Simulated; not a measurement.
# KYS2, revPBE0: a self-consistent calculation at fixed positions

Program: an electronic-structure code (development build), plane waves with its own PAW datasets. The cell is a known structure type with other elements put in, at an estimated volume. It was generated, and needn't be a real material.

## Input

Lengths are in Å, energies in eV and positions fractional. Keys for the starting density, mixing and convergence are left out.

```yaml
crystal:
  lattice:
    - [2.040239, 3.533796, 0.0]
    - [-2.040239, 3.533796, 0.0]
    - [-2.040239, 1.177929, 7.385317]
  atoms:
    - { symbol: K, position: [0.0, 0.0, 0.0] }
    - { symbol: "Y", position: [0.5, 0.0, 0.5] }
    - { symbol: S, position: [0.2345, 0.531, 0.7035] }
    - { symbol: S, position: [0.7655, 0.469, 0.2965] }
kpoints:
  mp_grid: { grid: [3, 3, 2], shift: [0, 0, 0] }
magnetization:
  spin_polarized: false
scf:
  occupations: { method: fermi_dirac }
hamiltonian:
  pseudopotentials: { kind: paw }
  xc: revpbe0
basis:
  ecutwfc: 420
```

## Result

The hybrid ran on the mesh above. Its free energy and density were then corrected to a 5×5×3 mesh, by adding the change that a revPBE run showed between the two meshes.

- Free energy: -7213.1965 eV per cell, -1803.2991 eV per atom (its zero depends on the PAW datasets)
- Valence electrons: 32
- k-points at the start of the run: 8
- Spin: not polarised

Electrons near each atom are the smooth valence density's integral over a sphere (radii in Å: K 1.40, Y 1.40, S 1.32). The spheres may overlap, only waves up to 11 Å⁻¹ are summed, and the values aren't ionic charges.

| Atom | Electrons |
|---|---|
| K 1 | 7.85 |
| Y 2 | 8.71 |
| S 3 | 5.41 |
| S 4 | 5.41 |

Long-wave Fourier components of the smooth valence density, as its integral over the cell times exp(-iG·r), in electrons:

| h k l | d, Å | Re | Im |
|---|---|---|---|
| 0 0 1 | 7.385 | -4.55 | 0.00 |
| 0 0 2 | 3.693 | 6.19 | 0.00 |
| 0 1 1 | 3.490 | 0.39 | 0.00 |
| 1 1 0 | 3.490 | 0.39 | 0.00 |
| 1 0 0 | 3.490 | 0.39 | 0.00 |
| 0 1 0 | 3.367 | 5.04 | 0.00 |
| 1 0 -1 | 3.367 | 5.04 | 0.00 |
| 1 1 1 | 3.367 | 5.04 | 0.00 |
| 0 1 2 | 2.979 | 15.1 | 0.00 |
| 1 0 1 | 2.979 | 15.1 | 0.00 |
| 1 1 -1 | 2.979 | 15.1 | 0.00 |
| 0 1 -1 | 2.763 | 2.12 | 0.00 |
| 1 0 -2 | 2.763 | 2.12 | 0.00 |
| 1 1 2 | 2.763 | 2.12 | 0.00 |

This state isn't known to be the ground state.
